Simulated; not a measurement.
# Sr3O3, a composed functional: a self-consistent calculation at fixed positions

Program: an electronic-structure code (development build), plane waves with its own PAW datasets. The cell is a slab in vacuum. It was generated, and needn't be a real material.

## Input

Lengths are in Å, energies in eV and positions fractional. Keys for the starting density, mixing and convergence are left out.

```yaml
crystal:
  lattice:
    - [3.660502, 0.0, 0.0]
    - [1.816023, -3.173312, 0.0]
    - [0.0, 0.0, 24.60184071]
  atoms:
    - { symbol: Sr, position: [0.111265, 0.082501, 0.3455026] }
    - { symbol: Sr, position: [0.385814, 0.404478, 0.46905464] }
    - { symbol: Sr, position: [0.749823, 0.738615, 0.59137368] }
    - { symbol: O, position: [0.739925, 0.746856, 0.40808933] }
    - { symbol: O, position: [0.044595, 0.047372, 0.53144412] }
    - { symbol: O, position: [0.410336, 0.376604, 0.6544974] }
kpoints:
  mp_grid: { grid: [6, 6, 1], shift: [0.5, 0.5, 0.0] }
magnetization:
  spin_polarized: false
scf:
  occupations: { method: fermi_dirac }
  lower_state_search: "off"
hamiltonian:
  pseudopotentials: { kind: paw }
  xc: { exchange: rpbe, correlation: lyp }
efield:
  axis: 3
  dipole_correction: true
basis:
  ecutwfc: 420
```

## Result

- Free energy: -12364.6801 eV per cell, -2060.7800 eV per atom (its zero depends on the PAW datasets)
- Energy extrapolated to zero smearing: -12364.5605 eV per cell
- Valence electrons: 48
- k-points at the start of the run: 18
- Spin: not polarised

Electrons near each atom are the smooth valence density's integral over a sphere (radii in Å: Sr 1.40, O 0.95). The spheres may overlap, only waves up to 11 Å⁻¹ are summed, and the values aren't ionic charges.

| Atom | Electrons |
|---|---|
| Sr 1 | 8.07 |
| Sr 2 | 8.13 |
| Sr 3 | 8.11 |
| O 4 | 5.64 |
| O 5 | 5.65 |
| O 6 | 5.35 |

Long-wave Fourier components of the smooth valence density, as its integral over the cell times exp(-iG·r), in electrons:

| h k l | d, Å | Re | Im |
|---|---|---|---|
| 0 0 1 | 24.602 | -37.7 | -1.76 |
| 0 0 2 | 12.301 | 14.8 | 1.34 |
| 0 0 3 | 8.201 | 4.23 | 0.56 |
| 0 0 4 | 6.151 | -9.32 | -1.62 |
| 0 0 5 | 4.920 | 3.32 | 0.93 |
| 0 0 6 | 4.100 | 3.65 | 0.43 |
| 0 0 7 | 3.514 | -4.43 | -1.03 |
| 1 0 0 | 3.177 | 0.40 | -0.46 |
| 0 1 0 | 3.173 | 0.98 | -0.12 |
| 1 1 0 | 3.165 | -1.71 | 1.37 |
| 1 0 1 | 3.151 | -1.52 | -4.98 |
| 1 0 -1 | 3.151 | 0.51 | 3.99 |
| 0 1 1 | 3.147 | -0.30 | -5.46 |
| 0 1 -1 | 3.147 | -0.97 | 3.79 |

This state isn't known to be the ground state.
